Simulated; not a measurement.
# B4Cu4Gd3, a composed functional: a self-consistent calculation at fixed positions

Program: an electronic-structure code (development build), plane waves with its own PAW datasets. The cell is a known structure type with other elements put in, at an estimated volume. It was generated, and needn't be a real material.

## Input

Lengths are in Å, energies in eV and positions fractional. Keys for the starting density, mixing and convergence are left out.

```yaml
crystal:
  lattice:
    - [0.0, 0.0, 3.89489852]
    - [0.0, -6.16605612, 0.0]
    - [6.46471804, 3.08302756, -1.94744926]
  atoms:
    - { symbol: B, position: [0.215, 0.715, 0.43] }
    - { symbol: B, position: [0.785, 0.285, 0.57] }
    - { symbol: Cu, position: [0.331, 0.147, 0.662] }
    - { symbol: Cu, position: [0.669, 0.853, 0.338] }
    - { symbol: Cu, position: [0.331, 0.515, 0.662] }
    - { symbol: Cu, position: [0.669, 0.485, 0.338] }
    - { symbol: B, position: [0.5, 0.838, 0.0] }
    - { symbol: B, position: [0.5, 0.162, 0.0] }
    - { symbol: Gd, position: [0.123, 0.123, 0.246] }
    - { symbol: Gd, position: [0.877, 0.877, 0.754] }
    - { symbol: Gd, position: [0.0, 0.5, 0.0] }
kpoints:
  mp_grid: { grid: [5, 3, 3], shift: [0.5, 0.0, 0.5] }
magnetization:
  spin_polarized: false
scf:
  occupations: { method: fermi_dirac }
  lower_state_search: "off"
hamiltonian:
  pseudopotentials: { kind: paw }
  xc:
    exchange: { pbe: { weight: 1.0, kappa: 0.918, mu: 0.2337 } }
    correlation: pbesol
basis:
  ecutwfc: 420
```

## Result

- Free energy: -55251.6481 eV per cell, -5022.8771 eV per atom (its zero depends on the PAW datasets)
- Energy extrapolated to zero smearing: -55250.5551 eV per cell
- Valence electrons: 142
- k-points at the start of the run: 16
- Spin: not polarised

Electrons near each atom are the smooth valence density's integral over a sphere (radii in Å: B 1.15, Cu 1.40, Gd 1.40). The spheres may overlap, only waves up to 11 Å⁻¹ are summed, and the values aren't ionic charges.

| Atom | Electrons |
|---|---|
| B 1 | 2.57 |
| B 2 | 2.57 |
| Cu 3 | 18.76 |
| Cu 4 | 18.76 |
| Cu 5 | 18.76 |
| Cu 6 | 18.76 |
| B 7 | 2.67 |
| B 8 | 2.67 |
| Gd 9 | 16.02 |
| Gd 10 | 16.02 |
| Gd 11 | 15.91 |

Long-wave Fourier components of the smooth valence density, as its integral over the cell times exp(-iG·r), in electrons:

| h k l | d, Å | Re | Im |
|---|---|---|---|
| 0 0 1 | 6.465 | -20.4 | 0.00 |
| 0 1 -1 | 5.566 | -5.64 | 0.00 |
| 0 1 0 | 5.566 | -5.64 | 0.00 |
| 1 0 0 | 3.729 | -3.71 | 0.00 |
| 1 0 -1 | 3.729 | -3.71 | 0.00 |
| 0 1 -2 | 3.533 | 0.83 | 0.00 |
| 0 1 1 | 3.533 | 0.83 | 0.00 |
| 1 1 -1 | 3.293 | 30.9 | 0.00 |
| 1 -1 0 | 3.293 | 30.9 | 0.00 |
| 0 0 2 | 3.232 | -33.1 | 0.00 |
| 0 2 -1 | 3.083 | -5.88 | 0.00 |
| 1 1 0 | 2.934 | -21.0 | 0.00 |
| 1 1 -2 | 2.934 | -21.0 | 0.00 |
| 1 -1 1 | 2.934 | -21.0 | 0.00 |

This state isn't known to be the ground state.
